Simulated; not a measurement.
# O5Ba3In, a composed functional: a self-consistent calculation at fixed positions

Program: an electronic-structure code (development build), plane waves with its own PAW datasets. The system is an isolated atom, molecule or cluster in a periodic box.

## Input

Lengths are in Å, energies in eV and positions fractional. Keys for the starting density, mixing and convergence are left out.

```yaml
crystal:
  lattice:
    - [13.791007, 0.0, 0.0]
    - [0.0, 13.791007, 0.0]
    - [0.0, 0.0, 13.791007]
  atoms:
    - { symbol: O, position: [0.5, 0.5, 0.5] }
    - { symbol: Ba, position: [0.649609232, 0.5, 0.381311827] }
    - { symbol: Ba, position: [0.649609232, 0.5, 0.665529499] }
    - { symbol: O, position: [0.649609232, 0.350390768, 0.5] }
    - { symbol: O, position: [0.649609232, 0.649609232, 0.5] }
    - { symbol: In, position: [0.5, 0.350390768, 0.520779235] }
    - { symbol: Ba, position: [0.350390768, 0.5, 0.381311827] }
    - { symbol: O, position: [0.350390768, 0.649609232, 0.5] }
    - { symbol: O, position: [0.5, 0.350390768, 0.665529499] }
kpoints:
  mp_grid: { grid: [1, 1, 1], shift: [0, 0, 0] }
magnetization:
  spin_polarized: true
scf:
  occupations: { method: cold, width: 0.0195 }
hamiltonian:
  pseudopotentials: { kind: paw }
  xc:
    exchange: pbe
    correlation: pbe
    exx: [{ coeff: 0.168, omega: 0.881 }, { coeff: 0.087 }]
basis:
  ecutwfc: 420
```

## Result

- Free energy: -26285.7308 eV per cell, -2920.6368 eV per atom (its zero depends on the PAW datasets)
- Valence electrons: 73
- k-points at the start of the run: 1
- Spin: collinear
- Total spin moment of the cell: about 1.0 μB

Electrons near each atom are the smooth valence density's integral over a sphere (radii in Å: O 0.95, Ba 1.40, In 1.40). The spheres may overlap, only waves up to 11 Å⁻¹ are summed, and the values aren't ionic charges. The spin moments are the program's own, from other spheres that don't overlap.

| Atom | Electrons | Spin moment, μB |
|---|---|---|
| O 1 | 5.56 | 0.06 |
| Ba 2 | 7.37 | 0.01 |
| Ba 3 | 7.27 | 0.00 |
| O 4 | 5.53 | 0.05 |
| O 5 | 5.32 | -0.87 |
| In 6 | 11.73 | 0.02 |
| Ba 7 | 7.34 | 0.01 |
| O 8 | 5.29 | 0.95 |
| O 9 | 5.51 | 0.15 |

Long-wave Fourier components of the smooth valence density, as its integral over the cell times exp(-iG·r), in electrons:

| h k l | d, Å | Re | Im |
|---|---|---|---|
| 0 0 1 | 13.791 | -58.6 | 2.75 |
| 0 1 0 | 13.791 | -54.8 | -10.3 |
| 1 0 0 | 13.791 | -52.1 | 12.1 |
| 0 1 1 | 9.752 | 48.4 | 7.28 |
| 0 1 -1 | 9.752 | 37.1 | 7.16 |
| 1 0 1 | 9.752 | 36.8 | -13.1 |
| 1 0 -1 | 9.752 | 47.9 | -4.09 |
| 1 1 0 | 9.752 | 42.5 | 2.39 |
| 1 -1 0 | 9.752 | 34.2 | -21.6 |
| 1 1 1 | 7.962 | -34.9 | -1.04 |
| 1 1 -1 | 7.962 | -34.4 | -4.39 |
| 1 -1 1 | 7.962 | -15.6 | 16.8 |
| 1 -1 -1 | 7.962 | -37.3 | 13.5 |
| 0 0 2 | 6.896 | 29.9 | 0.36 |

This state isn't known to be the ground state.
